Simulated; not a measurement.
# Ge2Ni2I, PBE: a self-consistent calculation at fixed positions

Program: an electronic-structure code (development build), plane waves with its own PAW datasets. The cell is a crystal's, with a point defect. It was generated, and needn't be a real material.

## Input

Lengths are in Å, energies in eV and positions fractional. Keys for the starting density, mixing and convergence are left out.

```yaml
crystal:
  lattice:
    - [-0.002917, 4.266794, -0.003315]
    - [4.289181, -0.002917, 0.005332]
    - [2.136261, 2.13621, -5.545242]
  atoms:
    - { symbol: Ge, position: [0.414206, 0.352432, 0.220924] }
    - { symbol: Ge, position: [0.608341, 0.553542, 0.791624] }
    - { symbol: Ni, position: [0.963689, 0.980108, 0.0414] }
    - { symbol: I, position: [0.715496, 0.232462, 0.517612] }
    - { symbol: Ni, position: [0.309455, 0.677694, 0.474776] }
kpoints:
  mp_grid: { grid: [5, 5, 3], shift: [0.5, 0.0, 0.0] }
magnetization:
  spin_polarized: false
scf:
  occupations: { method: fermi_dirac }
  lower_state_search: "off"
hamiltonian:
  pseudopotentials: { kind: paw }
  xc: pbe
basis:
  ecutwfc: 420
```

## Result

- Free energy: -27776.6827 eV per cell, -5555.3365 eV per atom (its zero depends on the PAW datasets)
- Energy extrapolated to zero smearing: -27776.6062 eV per cell
- Valence electrons: 81
- k-points at the start of the run: 38
- Spin: not polarised

Electrons near each atom are the smooth valence density's integral over a sphere (radii in Å: Ge 1.40, Ni 1.38, I 1.40). The spheres may overlap, only waves up to 11 Å⁻¹ are summed, and the values aren't ionic charges.

| Atom | Electrons |
|---|---|
| Ge 1 | 13.05 |
| Ge 2 | 13.01 |
| Ni 3 | 17.01 |
| I 4 | 15.23 |
| Ni 5 | 17.48 |

Long-wave Fourier components of the smooth valence density, as its integral over the cell times exp(-iG·r), in electrons:

| h k l | d, Å | Re | Im |
|---|---|---|---|
| 0 0 1 | 5.546 | -9.02 | -5.49 |
| 0 1 0 | 4.004 | -7.34 | -1.80 |
| 0 1 1 | 3.997 | 7.70 | -6.51 |
| 1 0 1 | 3.984 | 3.49 | 4.05 |
| 1 0 0 | 3.980 | -11.5 | 2.50 |
| 1 -1 0 | 3.027 | 12.3 | 3.56 |
| 1 1 1 | 3.023 | 9.33 | -0.61 |
| 0 1 -1 | 2.804 | 20.9 | 4.06 |
| 0 1 2 | 2.797 | 10.4 | -3.27 |
| 1 0 2 | 2.796 | 20.9 | -8.75 |
| 1 0 -1 | 2.792 | 28.3 | 8.30 |
| 0 0 2 | 2.773 | 16.4 | -3.18 |
| 1 -1 1 | 2.660 | 34.9 | -11.4 |
| 1 1 0 | 2.655 | 38.8 | 9.63 |

This state isn't known to be the ground state.
